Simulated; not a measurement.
# Hg2I2, PBE: a self-consistent calculation at fixed positions

Program: an electronic-structure code (development build), plane waves with its own PAW datasets. The cell is strained, with displaced atoms. It was generated, and needn't be a real material.

## Input

Lengths are in Å, energies in eV and positions fractional. Keys for the starting density, mixing and convergence are left out.

```yaml
crystal:
  lattice:
    - [-0.004161, 5.11028, -0.056098]
    - [4.990765, -0.004161, -0.054715]
    - [2.557859, 2.619248, -6.054246]
  atoms:
    - { symbol: Hg, position: [0.127136, 0.11903, 0.790327] }
    - { symbol: Hg, position: [0.908459, 0.929104, 0.197909] }
    - { symbol: I, position: [0.309818, 0.348941, 0.296028] }
    - { symbol: I, position: [0.664724, 0.613921, 0.713907] }
kpoints:
  mp_grid: { grid: [4, 4, 3], shift: [0.5, 0.5, 0.0] }
magnetization:
  spin_polarized: false
scf:
  occupations: { method: fermi_dirac }
  lower_state_search: "off"
hamiltonian:
  pseudopotentials: { kind: paw }
  xc: pbe
basis:
  ecutwfc: 420
```

## Result

- Free energy: -42653.2448 eV per cell, -10663.3112 eV per atom (its zero depends on the PAW datasets)
- Energy extrapolated to zero smearing: -42653.2443 eV per cell
- Valence electrons: 74
- k-points at the start of the run: 24
- Spin: not polarised

Electrons near each atom are the smooth valence density's integral over a sphere (radii in Å: Hg 1.40, I 1.40). The spheres may overlap, only waves up to 11 Å⁻¹ are summed, and the values aren't ionic charges.

| Atom | Electrons |
|---|---|
| Hg 1 | 18.54 |
| Hg 2 | 18.53 |
| I 3 | 15.02 |
| I 4 | 15.02 |

Long-wave Fourier components of the smooth valence density, as its integral over the cell times exp(-iG·r), in electrons:

| h k l | d, Å | Re | Im |
|---|---|---|---|
| 0 0 1 | 5.997 | 2.53 | 0.62 |
| 1 0 1 | 4.738 | 6.48 | -3.01 |
| 1 0 0 | 4.664 | 13.1 | -3.71 |
| 0 1 1 | 4.643 | 10.4 | -4.09 |
| 0 1 0 | 4.572 | 8.46 | -6.06 |
| 1 -1 0 | 3.574 | 50.3 | 0.29 |
| 1 1 1 | 3.566 | 50.1 | -2.56 |
| 1 0 2 | 3.183 | 9.92 | 0.60 |
| 0 1 2 | 3.154 | 10.2 | 1.85 |
| 1 0 -1 | 3.115 | 10.6 | 3.74 |
| 1 1 2 | 3.108 | 4.50 | -1.82 |
| 0 1 -1 | 3.087 | 10.8 | 4.15 |
| 1 -1 -1 | 3.070 | -5.43 | 0.07 |
| 1 -1 1 | 3.070 | 9.97 | 0.70 |

This state isn't known to be the ground state.
